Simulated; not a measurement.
# S, r2SCAN: a self-consistent calculation at fixed positions

Program: an electronic-structure code (development build), plane waves with its own PAW datasets. The system is an isolated atom, molecule or cluster in a periodic box.

## Input

Lengths are in Å, energies in eV and positions fractional. Keys for the starting density, mixing and convergence are left out.

```yaml
crystal:
  lattice:
    - [10.670493, 0.0, 0.0]
    - [0.0, 11.131639, 0.0]
    - [0.0, 0.0, 11.110515]
  atoms:
    - { symbol: S, position: [0.241327, 0.488606, 0.000962] }
kpoints:
  mp_grid: { grid: [1, 1, 1], shift: [0.0, 0.0, 0.0] }
magnetization:
  spin_polarized: false
scf:
  occupations: { method: fermi_dirac }
  lower_state_search: "off"
hamiltonian:
  pseudopotentials: { kind: paw }
  xc: r2scan
basis:
  ecutwfc: 500
```

## Result

- Free energy: -901.7075 eV per cell, -901.7075 eV per atom (its zero depends on the PAW datasets)
- Energy extrapolated to zero smearing: -901.5166 eV per cell
- Valence electrons: 6
- k-points at the start of the run: 1
- Spin: not polarised

Electrons near each atom are the smooth valence density's integral over a sphere (radii in Å: S 1.32). The spheres may overlap, only waves up to 11 Å⁻¹ are summed, and the values aren't ionic charges.

| Atom | Electrons |
|---|---|
| S 1 | 4.69 |

Long-wave Fourier components of the smooth valence density, as its integral over the cell times exp(-iG·r), in electrons:

| h k l | d, Å | Re | Im |
|---|---|---|---|
| 0 1 0 | 11.132 | -5.60 | -0.40 |
| 0 0 1 | 11.111 | 5.61 | -0.03 |
| 1 0 0 | 10.671 | 0.30 | -5.57 |
| 0 1 1 | 7.864 | -5.24 | -0.34 |
| 0 1 -1 | 7.864 | -5.23 | -0.41 |
| 1 1 0 | 7.703 | -0.66 | 5.18 |
| 1 -1 0 | 7.703 | 0.09 | 5.22 |
| 1 0 1 | 7.696 | 0.25 | -5.21 |
| 1 0 -1 | 7.696 | 0.32 | -5.21 |
| 1 1 1 | 6.330 | -0.58 | 4.85 |
| 1 1 -1 | 6.330 | -0.64 | 4.84 |
| 1 -1 1 | 6.330 | 0.11 | 4.88 |
| 1 -1 -1 | 6.330 | 0.05 | 4.88 |
| 0 2 0 | 5.566 | 4.56 | 0.66 |

This state isn't known to be the ground state.
